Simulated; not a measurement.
# F6Cs2MnK, PBE: a self-consistent calculation at fixed positions

Program: an electronic-structure code (development build), plane waves with its own PAW datasets. The cell is strained, with displaced atoms. It was generated, and needn't be a real material.

## Input

Lengths are in Å, energies in eV and positions fractional. Keys for the starting density, mixing and convergence are left out.

```yaml
crystal:
  lattice:
    - [0.139412, 6.050521, 0.064314]
    - [5.935291, 0.139412, -0.10057]
    - [3.111072, 3.047823, -4.526333]
  atoms:
    - { symbol: F, position: [0.225605, 0.26401, 0.543924] }
    - { symbol: F, position: [0.789749, 0.741121, 0.472283] }
    - { symbol: F, position: [0.217468, 0.215483, 0.994856] }
    - { symbol: F, position: [0.213174, 0.788212, 0.970923] }
    - { symbol: F, position: [0.76316, 0.816085, 0.001857] }
    - { symbol: F, position: [0.792268, 0.228821, 0.001123] }
    - { symbol: Cs, position: [0.238032, 0.674875, 0.53252] }
    - { symbol: Cs, position: [0.751924, 0.280152, 0.466209] }
    - { symbol: Mn, position: [0.963103, 0.938455, 0.071092] }
    - { symbol: K, position: [0.48214, 0.48407, 0.043684] }
kpoints:
  mp_grid: { grid: [4, 4, 4], shift: [0.0, 0.0, 0.0] }
magnetization:
  spin_polarized: false
scf:
  occupations: { method: fermi_dirac, width: 0.0135 }
  lower_state_search: "off"
hamiltonian:
  pseudopotentials: { kind: paw }
  xc: pbe
basis:
  ecutwfc: 420
```

## Result

- Free energy: -21634.2506 eV per cell, -2163.4251 eV per atom (its zero depends on the PAW datasets)
- Energy extrapolated to zero smearing: -21634.2313 eV per cell
- Valence electrons: 84
- k-points at the start of the run: 36
- Spin: not polarised

Electrons near each atom are the smooth valence density's integral over a sphere (radii in Å: F 0.96, Cs 1.40, Mn 1.40, K 1.40). The spheres may overlap, only waves up to 11 Å⁻¹ are summed, and the values aren't ionic charges.

| Atom | Electrons |
|---|---|
| F 1 | 6.72 |
| F 2 | 6.74 |
| F 3 | 6.70 |
| F 4 | 6.78 |
| F 5 | 6.77 |
| F 6 | 6.72 |
| Cs 7 | 6.79 |
| Cs 8 | 6.74 |
| Mn 9 | 16.05 |
| K 10 | 8.03 |

Long-wave Fourier components of the smooth valence density, as its integral over the cell times exp(-iG·r), in electrons:

| h k l | d, Å | Re | Im |
|---|---|---|---|
| 1 0 0 | 5.072 | 13.5 | 1.95 |
| 0 1 1 | 5.032 | 16.5 | 0.01 |
| 1 0 1 | 4.969 | 14.2 | -0.95 |
| 0 1 0 | 4.877 | 6.53 | 2.86 |
| 0 0 1 | 4.505 | 20.0 | -5.30 |
| 1 1 1 | 4.335 | 22.2 | -1.04 |
| 1 -1 0 | 4.136 | 21.7 | 0.42 |
| 1 1 2 | 3.138 | 11.9 | -0.36 |
| 1 1 0 | 3.110 | 9.53 | 8.48 |
| 1 -1 -1 | 3.108 | 11.9 | 5.77 |
| 2 0 1 | 3.022 | 12.6 | -3.15 |
| 1 -1 1 | 2.989 | 8.87 | -6.09 |
| 0 2 1 | 2.964 | 10.8 | 5.30 |
| 0 1 2 | 2.717 | 3.15 | -2.41 |

This state isn't known to be the ground state.
